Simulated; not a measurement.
# LiC4H12, PBEsol: a self-consistent calculation at fixed positions

Program: an electronic-structure code (development build), plane waves with its own PAW datasets. The system is an isolated atom, molecule or cluster in a periodic box.

## Input

Lengths are in Å, energies in eV and positions fractional. Keys for the starting density, mixing and convergence are left out.

```yaml
crystal:
  lattice:
    - [16.209344, 0.0, 0.0]
    - [0.0, 16.209344, 0.0]
    - [0.0, 0.0, 16.209344]
  atoms:
    - { symbol: Li, position: [0.5, 0.5, 0.5] }
    - { symbol: C, position: [0.572616534, 0.572616534, 0.572616534] }
    - { symbol: H, position: [0.559513612, 0.559513612, 0.637258152] }
    - { symbol: H, position: [0.637258152, 0.559513612, 0.559513612] }
    - { symbol: H, position: [0.559513612, 0.637258152, 0.559513612] }
    - { symbol: C, position: [0.572616534, 0.427383466, 0.427383466] }
    - { symbol: H, position: [0.611343305, 0.388656695, 0.466401235] }
    - { symbol: H, position: [0.533598765, 0.388656695, 0.388656695] }
    - { symbol: H, position: [0.611343305, 0.466401235, 0.388656695] }
    - { symbol: C, position: [0.427383466, 0.572616534, 0.427383466] }
    - { symbol: H, position: [0.388656695, 0.611343305, 0.466401235] }
    - { symbol: H, position: [0.466401235, 0.611343305, 0.388656695] }
    - { symbol: H, position: [0.388656695, 0.533598765, 0.388656695] }
    - { symbol: C, position: [0.427383466, 0.427383466, 0.572616534] }
    - { symbol: H, position: [0.440486388, 0.440486388, 0.637258152] }
    - { symbol: H, position: [0.362741848, 0.440486388, 0.559513612] }
    - { symbol: H, position: [0.440486388, 0.362741848, 0.559513612] }
kpoints:
  mp_grid: { grid: [1, 1, 1], shift: [0.0, 0.0, 0.0] }
magnetization:
  spin_polarized: true
scf:
  occupations: { method: fermi_dirac }
hamiltonian:
  pseudopotentials: { kind: paw }
  xc: pbesol
basis:
  ecutwfc: 420
```

## Result

- Free energy: -1372.9389 eV per cell, -80.7611 eV per atom (its zero depends on the PAW datasets)
- Energy extrapolated to zero smearing: -1372.9367 eV per cell
- Valence electrons: 31
- k-points at the start of the run: 1
- Spin: collinear
- Total spin moment of the cell: about 3.0 μB

Electrons near each atom are the smooth valence density's integral over a sphere (radii in Å: Li 1.40, C 1.06, H 0.66). The spheres may overlap, only waves up to 11 Å⁻¹ are summed, and the values aren't ionic charges. The spin moments are the program's own, from other spheres that don't overlap.

| Atom | Electrons | Spin moment, μB |
|---|---|---|
| Li 1 | 3.42 | 0.12 |
| C 2 | 4.25 | 0.14 |
| H 3 | 0.86 | 0.00 |
| H 4 | 0.86 | 0.00 |
| H 5 | 0.86 | 0.00 |
| C 6 | 4.25 | 0.14 |
| H 7 | 0.86 | 0.00 |
| H 8 | 0.86 | 0.00 |
| H 9 | 0.86 | 0.00 |
| C 10 | 4.25 | 0.14 |
| H 11 | 0.86 | 0.00 |
| H 12 | 0.86 | 0.00 |
| H 13 | 0.86 | 0.00 |
| C 14 | 4.25 | 0.14 |
| H 15 | 0.86 | 0.00 |
| H 16 | 0.86 | 0.00 |
| H 17 | 0.86 | 0.00 |

Long-wave Fourier components of the smooth valence density, as its integral over the cell times exp(-iG·r), in electrons:

| h k l | d, Å | Re | Im |
|---|---|---|---|
| 0 0 1 | 16.209 | -26.9 | -0.01 |
| 0 1 0 | 16.209 | -26.9 | 0.00 |
| 1 0 0 | 16.209 | -26.9 | 0.00 |
| 0 1 1 | 11.462 | 23.4 | 0.00 |
| 0 1 -1 | 11.462 | 23.4 | 0.00 |
| 1 0 1 | 11.462 | 23.4 | 0.00 |
| 1 0 -1 | 11.462 | 23.4 | 0.00 |
| 1 1 0 | 11.462 | 23.4 | 0.00 |
| 1 -1 0 | 11.462 | 23.4 | 0.00 |
| 1 1 1 | 9.358 | -20.3 | -2.37 |
| 1 1 -1 | 9.358 | -20.3 | 2.37 |
| 1 -1 1 | 9.358 | -20.3 | 2.42 |
| 1 -1 -1 | 9.358 | -20.3 | -2.42 |
| 0 0 2 | 8.105 | 16.7 | 0.05 |

This state isn't known to be the ground state.
